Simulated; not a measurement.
# Ba2Pt, PBE: a self-consistent calculation at fixed positions

Program: an electronic-structure code (development build), plane waves with its own PAW datasets. The cell is a known structure type with other elements put in, at an estimated volume. It was generated, and needn't be a real material.

## Input

Lengths are in Å, energies in eV and positions fractional. Keys for the starting density, mixing and convergence are left out.

```yaml
crystal:
  lattice:
    - [0.0, 4.051437, 0.0]
    - [4.051437, 0.0, 0.0]
    - [2.025719, 2.025719, -7.326349]
  atoms:
    - { symbol: Ba, position: [0.37, 0.37, 0.26] }
    - { symbol: Ba, position: [0.63, 0.63, 0.74] }
    - { symbol: Pt, position: [0.0, 0.0, 0.0] }
kpoints:
  mp_grid: { grid: [5, 5, 3], shift: [0.5, 0.5, 0.0] }
magnetization:
  spin_polarized: false
scf:
  occupations: { method: fermi_dirac, width: 0.0762 }
  lower_state_search: "off"
hamiltonian:
  pseudopotentials: { kind: paw }
  xc: pbe
basis:
  ecutwfc: 420
```

## Result

- Free energy: -24423.5971 eV per cell, -8141.1990 eV per atom (its zero depends on the PAW datasets)
- Energy extrapolated to zero smearing: -24423.5776 eV per cell
- Valence electrons: 38
- k-points at the start of the run: 24
- Spin: not polarised

Electrons near each atom are the smooth valence density's integral over a sphere (radii in Å: Ba 1.40, Pt 1.40). The spheres may overlap, only waves up to 11 Å⁻¹ are summed, and the values aren't ionic charges.

| Atom | Electrons |
|---|---|
| Ba 1 | 7.35 |
| Ba 2 | 7.35 |
| Pt 3 | 16.81 |

Long-wave Fourier components of the smooth valence density, as the integral over the cell of the density times exp(-iG·r), in electrons:

| h k l | d, Å | Re | Im |
|---|---|---|---|
| 0 0 1 | 7.326 | 15.6 | 0.00 |
| 0 1 0 | 3.905 | 6.51 | 0.00 |
| 0 1 1 | 3.905 | 6.51 | 0.00 |
| 1 0 0 | 3.905 | 6.51 | 0.00 |
| 1 0 1 | 3.905 | 6.51 | 0.00 |
| 0 0 2 | 3.663 | 3.61 | 0.00 |
| 0 1 2 | 3.118 | 16.8 | 0.00 |
| 0 1 -1 | 3.118 | 16.8 | 0.00 |
| 1 0 2 | 3.118 | 16.8 | 0.00 |
| 1 0 -1 | 3.118 | 16.8 | 0.00 |
| 1 -1 0 | 2.865 | 16.7 | 0.00 |
| 1 1 1 | 2.865 | 16.7 | 0.00 |
| 1 -1 1 | 2.668 | 9.16 | 0.00 |
| 1 -1 -1 | 2.668 | 9.16 | 0.00 |

This state isn't known to be the ground state.
